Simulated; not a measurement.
# S8Tl6Sb2, r2SCAN: a self-consistent calculation at fixed positions

Program: an electronic-structure code (development build), plane waves with its own PAW datasets. The cell is a slab in vacuum. It was generated, and needn't be a real material.

## Input

Lengths are in Å, energies in eV and positions fractional. Keys for the starting density, mixing and convergence are left out.

```yaml
crystal:
  lattice:
    - [6.261714, 0.0, 0.0]
    - [1.600793, 6.119705, 0.0]
    - [0.0, 0.0, 21.18771]
  atoms:
    - { symbol: S, position: [0.996459, 0.553904, 0.118472] }
    - { symbol: Tl, position: [0.842905, 0.206881, 0.331373] }
    - { symbol: Sb, position: [0.097767, 0.498589, 0.46636] }
    - { symbol: S, position: [0.322988, 0.297784, 0.389104] }
    - { symbol: Tl, position: [0.466043, 0.471753, 0.065324] }
    - { symbol: Tl, position: [0.402537, 0.762871, 0.333839] }
    - { symbol: S, position: [0.119586, 0.049008, 0.216267] }
    - { symbol: S, position: [0.755487, 0.493879, 0.454465] }
    - { symbol: Tl, position: [0.943073, 0.083147, 0.087813] }
    - { symbol: Sb, position: [0.163597, 0.443177, 0.208736] }
    - { symbol: S, position: [0.929128, 0.635143, 0.287456] }
    - { symbol: S, position: [0.416201, 0.996959, 0.032919] }
    - { symbol: S, position: [0.510681, 0.45675, 0.221357] }
    - { symbol: Tl, position: [0.617581, 0.89986, 0.190959] }
    - { symbol: S, position: [0.142518, 0.845603, 0.456169] }
    - { symbol: Tl, position: [0.639573, 0.019429, 0.492286] }
kpoints:
  mp_grid: { grid: [3, 3, 1], shift: [0.5, 0.0, 0.0] }
magnetization:
  spin_polarized: false
scf:
  occupations: { method: gaussian, width: 0.223 }
  lower_state_search: "off"
hamiltonian:
  pseudopotentials: { kind: paw }
  xc: r2scan
basis:
  ecutwfc: 500
```

## Result

- Free energy: -88998.5097 eV per cell, -5562.4069 eV per atom (its zero depends on the PAW datasets)
- Energy extrapolated to zero smearing: -88998.3973 eV per cell
- Valence electrons: 156
- k-points at the start of the run: 5
- Spin: not polarised

Electrons near each atom are the smooth valence density's integral over a sphere (radii in Å: S 1.32, Tl 1.40, Sb 1.40). The spheres may overlap, only waves up to 11 Å⁻¹ are summed, and the values aren't ionic charges.

| Atom | Electrons |
|---|---|
| S 1 | 5.42 |
| Tl 2 | 11.16 |
| Sb 3 | 13.43 |
| S 4 | 5.30 |
| Tl 5 | 11.13 |
| Tl 6 | 11.15 |
| S 7 | 5.21 |
| S 8 | 5.43 |
| Tl 9 | 11.15 |
| Sb 10 | 13.43 |
| S 11 | 5.31 |
| S 12 | 4.99 |
| S 13 | 5.41 |
| Tl 14 | 11.18 |
| S 15 | 5.31 |
| Tl 16 | 11.12 |

Long-wave Fourier components of the smooth valence density, as the integral over the cell of the density times exp(-iG·r), in electrons:

| h k l | d, Å | Re | Im |
|---|---|---|---|
| 0 0 1 | 21.188 | -13.7 | -93.6 |
| 0 0 2 | 10.594 | 6.00 | -5.03 |
| 0 0 3 | 7.063 | -21.6 | -23.6 |
| 0 1 0 | 6.120 | -9.05 | -4.62 |
| 1 0 0 | 6.058 | 3.54 | -5.04 |
| 0 1 1 | 5.879 | 2.14 | 4.08 |
| 0 1 -1 | 5.879 | 5.76 | -12.6 |
| 1 0 1 | 5.824 | -12.3 | -6.82 |
| 1 0 -1 | 5.824 | -2.21 | 1.81 |
| 0 1 2 | 5.299 | 0.31 | -6.82 |
| 0 1 -2 | 5.299 | 5.82 | -0.47 |
| 0 0 4 | 5.297 | 16.0 | 3.91 |
| 1 0 2 | 5.259 | -0.62 | 3.15 |
| 1 0 -2 | 5.259 | -3.92 | 2.12 |

This state isn't known to be the ground state.
